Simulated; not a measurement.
# Li3H3Zr2Ga4, r2SCAN: a self-consistent calculation at fixed positions

Program: an electronic-structure code (development build), plane waves with its own PAW datasets. The cell is a stack of two films. It was generated, and needn't be a real material.

## Input

Lengths are in Å, energies in eV and positions fractional. Keys for the starting density, mixing and convergence are left out.

```yaml
crystal:
  lattice:
    - [3.454314, 0.007104, 0.001974]
    - [1.721004, -3.014647, 0.066344]
    - [0.009821, -0.37539, 16.776892]
  atoms:
    - { symbol: Li, position: [0.240141, 0.271146, 0.081826] }
    - { symbol: Li, position: [0.639005, 0.410826, 0.182528] }
    - { symbol: Li, position: [0.966844, 0.80595, 0.279875] }
    - { symbol: H, position: [0.56081, 0.587605, 0.028122] }
    - { symbol: H, position: [0.947259, 0.843887, 0.119754] }
    - { symbol: H, position: [0.320015, 0.197268, 0.240845] }
    - { symbol: Zr, position: [0.271503, 0.965715, 0.398892] }
    - { symbol: Zr, position: [0.240437, 0.076302, 0.736861] }
    - { symbol: Ga, position: [0.531016, 0.423707, 0.569994] }
    - { symbol: Ga, position: [0.62066, 0.417248, 0.920453] }
    - { symbol: Ga, position: [0.974931, 0.717143, 0.586078] }
    - { symbol: Ga, position: [0.976598, 0.613283, 0.909787] }
kpoints:
  mp_grid: { grid: [6, 6, 1], shift: [0.0, 0.0, 0.0] }
magnetization:
  spin_polarized: false
scf:
  occupations: { method: fermi_dirac, width: 0.0979 }
  lower_state_search: "off"
hamiltonian:
  pseudopotentials: { kind: paw }
  xc: r2scan
basis:
  ecutwfc: 500
```

## Result

- Free energy: -24200.1102 eV per cell, -2016.6759 eV per atom (its zero depends on the PAW datasets)
- Energy extrapolated to zero smearing: -24200.0407 eV per cell
- Valence electrons: 88
- k-points at the start of the run: 20
- Spin: not polarised

Electrons near each atom are the smooth valence density's integral over a sphere (radii in Å: Li 1.40, H 0.66, Zr 1.40, Ga 1.40). The spheres may overlap, only waves up to 11 Å⁻¹ are summed, and the values aren't ionic charges.

| Atom | Electrons |
|---|---|
| Li 1 | 2.66 |
| Li 2 | 2.67 |
| Li 3 | 2.89 |
| H 4 | 0.62 |
| H 5 | 0.63 |
| H 6 | 0.63 |
| Zr 7 | 9.79 |
| Zr 8 | 9.73 |
| Ga 9 | 13.78 |
| Ga 10 | 14.03 |
| Ga 11 | 13.81 |
| Ga 12 | 13.99 |

Long-wave Fourier components of the smooth valence density, as its integral over the cell times exp(-iG·r), in electrons:

| h k l | d, Å | Re | Im |
|---|---|---|---|
| 0 0 1 | 16.765 | -5.92 | 21.0 |
| 0 0 2 | 8.382 | 15.1 | 4.93 |
| 0 0 3 | 5.588 | 1.71 | 27.5 |
| 0 0 4 | 4.191 | -17.4 | 3.77 |
| 0 0 5 | 3.353 | -0.05 | 25.1 |
| 0 1 0 | 3.016 | -15.4 | 4.05 |
| 1 0 0 | 3.003 | 2.54 | -0.78 |
| 1 1 0 | 2.992 | 4.86 | 4.62 |
| 0 1 1 | 2.991 | -10.7 | -14.7 |
| 1 0 -1 | 2.967 | 4.38 | 5.63 |
| 1 1 1 | 2.957 | -7.76 | -3.80 |
| 0 1 -1 | 2.946 | -9.09 | 4.59 |
| 1 0 1 | 2.945 | -0.63 | 10.5 |
| 1 1 -1 | 2.934 | -1.07 | -2.12 |

This state isn't known to be the ground state.
